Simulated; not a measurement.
# CdNi3N, PBE: a self-consistent calculation at fixed positions

Program: an electronic-structure code (development build), plane waves with its own PAW datasets. The cell is strained, with displaced atoms. It was generated, and needn't be a real material.

## Input

Lengths are in Å, energies in eV and positions fractional. Keys for the starting density, mixing and convergence are left out.

```yaml
crystal:
  lattice:
    - [3.855515, 0.006011, 0.015961]
    - [0.006011, 3.884763, 0.00526]
    - [0.015961, 0.00526, 3.71653]
  atoms:
    - { symbol: Cd, position: [0.98545, 0.030654, 0.004605] }
    - { symbol: Ni, position: [0.982816, 0.503506, 0.571726] }
    - { symbol: Ni, position: [0.536189, 0.942407, 0.510952] }
    - { symbol: Ni, position: [0.545059, 0.503162, 0.964366] }
    - { symbol: "N", position: [0.52653, 0.522153, 0.505507] }
kpoints:
  mp_grid: { grid: [5, 5, 5], shift: [0.0, 0.5, 0.0] }
magnetization:
  spin_polarized: false
scf:
  occupations: { method: fermi_dirac }
  lower_state_search: "off"
hamiltonian:
  pseudopotentials: { kind: paw }
  xc: pbe
basis:
  ecutwfc: 420
```

## Result

- Free energy: -26156.1151 eV per cell, -5231.2230 eV per atom (its zero depends on the PAW datasets)
- Energy extrapolated to zero smearing: -26156.0664 eV per cell
- Valence electrons: 79
- k-points at the start of the run: 63
- Spin: not polarised

Electrons near each atom are the smooth valence density's integral over a sphere (radii in Å: Cd 1.40, Ni 1.38, N 1.02). The spheres may overlap, only waves up to 11 Å⁻¹ are summed, and the values aren't ionic charges.

| Atom | Electrons |
|---|---|
| Cd 1 | 19.07 |
| Ni 2 | 18.41 |
| Ni 3 | 18.60 |
| Ni 4 | 18.63 |
| N 5 | 5.40 |

Long-wave Fourier components of the smooth valence density, as its integral over the cell times exp(-iG·r), in electrons:

| h k l | d, Å | Re | Im |
|---|---|---|---|
| 0 1 0 | 3.885 | -4.63 | 3.56 |
| 1 0 0 | 3.855 | -2.49 | 11.3 |
| 0 0 1 | 3.716 | -2.24 | 10.5 |
| 1 1 0 | 2.741 | 1.97 | -8.98 |
| 1 -1 0 | 2.732 | 3.96 | 5.63 |
| 0 1 1 | 2.689 | 1.57 | -15.5 |
| 1 0 1 | 2.687 | 2.61 | 1.53 |
| 0 1 -1 | 2.682 | 2.71 | 0.72 |
| 1 0 -1 | 2.664 | 5.77 | -1.52 |
| 1 1 1 | 2.214 | 41.2 | -4.69 |
| 1 -1 1 | 2.206 | 38.5 | -8.19 |
| 1 1 -1 | 2.197 | 38.4 | 2.32 |
| 1 -1 -1 | 2.197 | 36.5 | -1.59 |
| 0 2 0 | 1.942 | 38.2 | 2.13 |

This state isn't known to be the ground state.
